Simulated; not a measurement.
# La2O2I2, r2SCAN: a self-consistent calculation at fixed positions

Program: an electronic-structure code (development build), plane waves with its own PAW datasets. The cell matches entry 9009171 of the Crystallography Open Database, at 1.045 times its volume per atom.

## Input

Lengths are in Å, energies in eV and positions fractional. Keys for the starting density, mixing and convergence are left out.

```yaml
crystal:
  lattice:
    - [4.205842, 0.0, 0.0]
    - [0.0, 4.205842, 0.0]
    - [0.0, 0.0, 9.262189]
  atoms:
    - { symbol: La, position: [0.0, 0.5, 0.135] }
    - { symbol: La, position: [0.5, 0.0, 0.865] }
    - { symbol: O, position: [0.0, 0.0, 0.0] }
    - { symbol: O, position: [0.5, 0.5, 0.0] }
    - { symbol: I, position: [0.0, 0.5, 0.66] }
    - { symbol: I, position: [0.5, 0.0, 0.34] }
kpoints:
  mp_grid: { grid: [4, 4, 2], shift: [0.0, 0.0, 0.5] }
magnetization:
  spin_polarized: false
scf:
  occupations: { method: gaussian, width: 0.0308 }
  lower_state_search: "off"
hamiltonian:
  pseudopotentials: { kind: paw }
  xc: r2scan
basis:
  ecutwfc: 500
```

## Result

- Free energy: -28735.6740 eV per cell, -4789.2790 eV per atom (its zero depends on the PAW datasets)
- Energy extrapolated to zero smearing: -28735.6740 eV per cell
- Valence electrons: 68
- k-points at the start of the run: 6
- Spin: not polarised

Electrons near each atom are the smooth valence density's integral over a sphere (radii in Å: La 1.40, O 0.95, I 1.40). The spheres may overlap, only waves up to 11 Å⁻¹ are summed, and the values aren't ionic charges.

| Atom | Electrons |
|---|---|
| La 1 | 8.14 |
| La 2 | 8.14 |
| O 3 | 5.70 |
| O 4 | 5.70 |
| I 5 | 15.13 |
| I 6 | 15.13 |

Long-wave Fourier components of the smooth valence density, as its integral over the cell times exp(-iG·r), in electrons:

| h k l | d, Å | Re | Im |
|---|---|---|---|
| 0 0 1 | 9.262 | 7.36 | 0.00 |
| 0 0 2 | 4.631 | -2.05 | 0.00 |
| 0 1 1 | 3.829 | 0.00 | -12.2 |
| 0 1 -1 | 3.829 | 0.00 | 12.2 |
| 1 0 1 | 3.829 | 0.00 | 12.2 |
| 1 0 -1 | 3.829 | 0.00 | -12.2 |
| 0 1 2 | 3.114 | 0.00 | 27.4 |
| 0 1 -2 | 3.114 | 0.00 | -27.4 |
| 1 0 2 | 3.114 | 0.00 | -27.4 |
| 1 0 -2 | 3.114 | 0.00 | 27.4 |
| 0 0 3 | 3.087 | 22.9 | 0.00 |
| 1 1 0 | 2.974 | -18.8 | 0.00 |
| 1 -1 0 | 2.974 | -18.8 | 0.00 |
| 1 1 1 | 2.832 | 14.3 | 0.00 |

This state isn't known to be the ground state.
